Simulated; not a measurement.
# Ge4Ag4Li8, r2SCAN: a self-consistent calculation at fixed positions

Program: an electronic-structure code (development build), plane waves with its own PAW datasets. The cell is disordered. It was generated, and needn't be a real material.

## Input

Lengths are in Å, energies in eV and positions fractional. Keys for the starting density, mixing and convergence are left out.

```yaml
crystal:
  lattice:
    - [6.355291, 0.515773, 0.077625]
    - [-1.012244, 6.544931, -0.586567]
    - [0.801718, -0.889957, 6.01439]
  atoms:
    - { symbol: Ge, position: [0.481615, 0.75901, 0.628856] }
    - { symbol: Ge, position: [0.384156, 0.406317, 0.501811] }
    - { symbol: Ge, position: [0.035887, 0.950858, 0.183084] }
    - { symbol: Ge, position: [0.254752, 0.071464, 0.549787] }
    - { symbol: Ag, position: [0.999313, 0.313673, 0.440258] }
    - { symbol: Ag, position: [0.627262, 0.175145, 0.677976] }
    - { symbol: Ag, position: [0.990616, 0.215414, 0.866021] }
    - { symbol: Ag, position: [0.545504, 0.089011, 0.248968] }
    - { symbol: Li, position: [0.744512, 0.893508, 0.886057] }
    - { symbol: Li, position: [0.711531, 0.758373, 0.237146] }
    - { symbol: Li, position: [0.318349, 0.035274, 0.92111] }
    - { symbol: Li, position: [0.018247, 0.550516, 0.16068] }
    - { symbol: Li, position: [0.331288, 0.746849, 0.279724] }
    - { symbol: Li, position: [0.355544, 0.4716, 0.911663] }
    - { symbol: Li, position: [0.962938, 0.816655, 0.522433] }
    - { symbol: Li, position: [0.658546, 0.392822, 0.084237] }
kpoints:
  mp_grid: { grid: [3, 3, 3], shift: [0.0, 0.0, 0.0] }
magnetization:
  spin_polarized: false
scf:
  occupations: { method: fermi_dirac }
  lower_state_search: "off"
hamiltonian:
  pseudopotentials: { kind: paw }
  xc: r2scan
basis:
  ecutwfc: 500
```

## Result

- Free energy: -49264.2815 eV per cell, -3079.0176 eV per atom (its zero depends on the PAW datasets)
- Energy extrapolated to zero smearing: -49264.1995 eV per cell
- Valence electrons: 156
- k-points at the start of the run: 14
- Spin: not polarised

Electrons near each atom are the smooth valence density's integral over a sphere (radii in Å: Ge 1.40, Ag 1.40, Li 1.40). The spheres may overlap, only waves up to 11 Å⁻¹ are summed, and the values aren't ionic charges.

| Atom | Electrons |
|---|---|
| Ge 1 | 13.04 |
| Ge 2 | 13.23 |
| Ge 3 | 13.03 |
| Ge 4 | 13.41 |
| Ag 5 | 18.22 |
| Ag 6 | 18.27 |
| Ag 7 | 18.27 |
| Ag 8 | 18.32 |
| Li 9 | 2.99 |
| Li 10 | 3.06 |
| Li 11 | 3.23 |
| Li 12 | 2.95 |
| Li 13 | 3.12 |
| Li 14 | 2.78 |
| Li 15 | 2.91 |
| Li 16 | 2.91 |

Long-wave Fourier components of the smooth valence density, as the integral over the cell of the density times exp(-iG·r), in electrons:

| h k l | d, Å | Re | Im |
|---|---|---|---|
| 0 1 0 | 6.433 | 31.9 | -45.9 |
| 1 0 0 | 6.316 | -5.16 | -6.23 |
| 0 0 1 | 5.899 | -32.6 | 2.46 |
| 0 1 -1 | 4.992 | -4.04 | 16.4 |
| 1 -1 0 | 4.606 | -7.90 | 16.0 |
| 1 0 1 | 4.585 | 15.5 | 5.77 |
| 1 1 0 | 4.415 | 1.26 | -9.85 |
| 1 -1 1 | 4.193 | -13.9 | -2.71 |
| 1 0 -1 | 4.081 | 20.2 | 22.0 |
| 0 1 1 | 3.902 | 16.3 | 5.67 |
| 1 1 -1 | 3.688 | -3.02 | -4.72 |
| 1 1 1 | 3.398 | 22.3 | 10.3 |
| 1 -1 -1 | 3.246 | 17.1 | -2.41 |
| 0 2 0 | 3.216 | -14.1 | -6.00 |

This state isn't known to be the ground state.
